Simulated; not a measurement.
# B4O12V4, PBE +U: a self-consistent calculation at fixed positions

Program: an electronic-structure code (development build), plane waves with its own PAW datasets. The cell matches entry 2310095 of the Crystallography Open Database, at 1.041 times its volume per atom.

## Input

Lengths are in Å, energies in eV and positions fractional. Keys for the starting density, mixing and convergence are left out.

```yaml
crystal:
  lattice:
    - [2.31761937, -1.33807676, 9.6765905]
    - [-2.31761937, 1.33807676, 4.83829525]
    - [2.31761937, 4.01423028, 0.0]
  atoms:
    - { symbol: B, position: [0.25, 0.25, 0.0] }
    - { symbol: B, position: [0.75, 0.25, 0.5] }
    - { symbol: B, position: [0.25, 0.75, 0.5] }
    - { symbol: B, position: [0.75, 0.75, 0.0] }
    - { symbol: O, position: [0.25, 0.25, 0.7] }
    - { symbol: O, position: [0.75, 0.25, 0.2] }
    - { symbol: O, position: [0.4, 0.95, 0.15] }
    - { symbol: O, position: [0.9, 0.95, 0.65] }
    - { symbol: O, position: [0.1, 0.55, 0.15] }
    - { symbol: O, position: [0.6, 0.55, 0.65] }
    - { symbol: O, position: [0.25, 0.75, 0.8] }
    - { symbol: O, position: [0.75, 0.75, 0.3] }
    - { symbol: O, position: [0.1, 0.05, 0.35] }
    - { symbol: O, position: [0.6, 0.05, 0.85] }
    - { symbol: O, position: [0.4, 0.45, 0.35] }
    - { symbol: O, position: [0.9, 0.45, 0.85] }
    - { symbol: V, position: [0.0, 0.0, 0.0] }
    - { symbol: V, position: [0.5, 0.0, 0.5] }
    - { symbol: V, position: [0.0, 0.5, 0.5] }
    - { symbol: V, position: [0.5, 0.5, 0.0] }
kpoints:
  mp_grid: { grid: [3, 5, 4], shift: [0.0, 0.0, 0.0] }
magnetization:
  spin_polarized: true
scf:
  occupations: { method: tetrahedron }
hamiltonian:
  pseudopotentials: { kind: paw }
  xc: pbe
  hubbard:
    projectors: all-electron-ortho-atomic
    sites: [{ species: V, l: d, u_eff: 4.32 }]
basis:
  ecutwfc: 420
```

## Result

- Free energy: -19089.6467 eV per cell, -954.4823 eV per atom (its zero depends on the PAW datasets)
- Valence electrons: 136
- k-points at the start of the run: 24
- Spin: collinear
- Total spin moment of the cell: about 8.1 μB

Electrons near each atom are the smooth valence density's integral over a sphere (radii in Å: B 1.15, O 0.95, V 1.40). The spheres may overlap, only waves up to 11 Å⁻¹ are summed, and the values aren't ionic charges. The spin moments are the program's own, from other spheres that don't overlap.

| Atom | Electrons | Spin moment, μB |
|---|---|---|
| B 1 | 5.15 | 0.01 |
| B 2 | 5.15 | 0.01 |
| B 3 | 5.15 | 0.01 |
| B 4 | 5.15 | 0.01 |
| O 5 | 5.93 | -0.02 |
| O 6 | 5.93 | -0.02 |
| O 7 | 5.93 | -0.02 |
| O 8 | 5.93 | -0.02 |
| O 9 | 5.93 | -0.02 |
| O 10 | 5.93 | -0.02 |
| O 11 | 5.93 | -0.02 |
| O 12 | 5.93 | -0.02 |
| O 13 | 5.93 | -0.02 |
| O 14 | 5.93 | -0.02 |
| O 15 | 5.93 | -0.02 |
| O 16 | 5.93 | -0.02 |
| V 17 | 12.54 | 1.60 |
| V 18 | 12.54 | 1.60 |
| V 19 | 12.54 | 1.60 |
| V 20 | 12.54 | 1.60 |

Long-wave Fourier components of the smooth valence density, as its integral over the cell times exp(-iG·r), in electrons:

| h k l | d, Å | Re | Im |
|---|---|---|---|
| 2 0 0 | 3.513 | 22.8 | 0.00 |
| 1 1 -1 | 3.513 | 22.8 | 0.00 |
| 1 1 1 | 3.513 | 22.8 | 0.00 |
| 2 2 0 | 2.692 | 40.7 | 0.00 |
| 3 1 1 | 2.692 | 40.7 | 0.00 |
| 3 1 -1 | 2.692 | 40.7 | 0.00 |
| 4 2 0 | 2.419 | -21.1 | 0.00 |
| 1 -1 1 | 2.318 | 8.24 | 0.00 |
| 1 -1 -1 | 2.318 | 8.24 | 0.00 |
| 0 0 2 | 2.318 | 8.24 | 0.00 |
| 1 2 -1 | 2.090 | 32.3 | 0.00 |
| 3 0 1 | 2.090 | -32.3 | 0.00 |
| 3 0 -1 | 2.090 | 32.3 | 0.00 |
| 1 2 1 | 2.090 | -32.3 | 0.00 |

This state isn't known to be the ground state.
